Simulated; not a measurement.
# SbMn2Na3O5, a composed functional: a self-consistent calculation at fixed positions

Program: an electronic-structure code (development build), plane waves with its own PAW datasets. The cell is a crystal's, with a point defect. It was generated, and needn't be a real material.

## Input

Lengths are in Å, energies in eV and positions fractional. Keys for the starting density, mixing and convergence are left out.

```yaml
crystal:
  lattice:
    - [2.780133, 4.802904, -1.7e-05]
    - [2.780067, -4.802866, -7.5e-05]
    - [1.881798, -2.0e-05, -5.469594]
  atoms:
    - { symbol: Sb, position: [0.006784, 0.00912, 0.985753] }
    - { symbol: Mn, position: [0.674471, 0.331765, 0.997758] }
    - { symbol: Mn, position: [0.328768, 0.676359, 0.998773] }
    - { symbol: Na, position: [0.491182, 0.491403, 0.506258] }
    - { symbol: Na, position: [0.836149, 0.157775, 0.517438] }
    - { symbol: Na, position: [0.170105, 0.828385, 0.514864] }
    - { symbol: O, position: [0.646556, 0.943585, 0.210695] }
    - { symbol: O, position: [0.064866, 0.371901, 0.793923] }
    - { symbol: O, position: [0.353717, 0.05482, 0.777286] }
    - { symbol: O, position: [0.758512, 0.7451, 0.811539] }
    - { symbol: O, position: [0.251923, 0.243878, 0.181634] }
kpoints:
  mp_grid: { grid: [4, 4, 4], shift: [0.5, 0.5, 0.0] }
magnetization:
  spin_polarized: false
scf:
  occupations: { method: fermi_dirac }
  lower_state_search: "off"
hamiltonian:
  pseudopotentials: { kind: paw }
  xc: { exchange: r2scan, correlation: pbesol }
basis:
  ecutwfc: 500
```

## Result

- Free energy: -21643.7252 eV per cell, -1967.6114 eV per atom (its zero depends on the PAW datasets)
- Energy extrapolated to zero smearing: -21643.5531 eV per cell
- Valence electrons: 102
- k-points at the start of the run: 32
- Spin: not polarised

Electrons near each atom are the smooth valence density's integral over a sphere (radii in Å: Sb 1.40, Mn 1.40, Na 1.40, O 0.95). The spheres may overlap, only waves up to 11 Å⁻¹ are summed, and the values aren't ionic charges.

| Atom | Electrons |
|---|---|
| Sb 1 | 13.75 |
| Mn 2 | 14.18 |
| Mn 3 | 14.09 |
| Na 4 | 8.36 |
| Na 5 | 8.38 |
| Na 6 | 8.41 |
| O 7 | 5.70 |
| O 8 | 5.76 |
| O 9 | 5.75 |
| O 10 | 5.74 |
| O 11 | 5.71 |

Long-wave Fourier components of the smooth valence density, as its integral over the cell times exp(-iG·r), in electrons:

| h k l | d, Å | Re | Im |
|---|---|---|---|
| 0 0 1 | 5.470 | 23.0 | 8.75 |
| 1 -1 0 | 4.803 | 3.16 | 4.72 |
| 1 0 0 | 4.612 | -1.61 | -3.10 |
| 0 1 0 | 4.612 | 6.21 | -4.15 |
| 1 0 1 | 4.159 | 0.14 | 5.89 |
| 0 1 1 | 4.159 | -1.97 | -3.65 |
| 1 -1 -1 | 3.609 | -5.13 | 2.11 |
| 1 -1 1 | 3.609 | 4.51 | -0.61 |
| 1 0 -1 | 3.115 | -1.10 | -5.45 |
| 0 1 -1 | 3.115 | 1.65 | 1.10 |
| 1 1 1 | 2.743 | 8.52 | -4.15 |
| 0 0 2 | 2.735 | 29.0 | -0.03 |
| 2 -1 0 | 2.735 | 3.92 | 4.74 |
| 1 -2 0 | 2.735 | 6.80 | -0.81 |

This state isn't known to be the ground state.
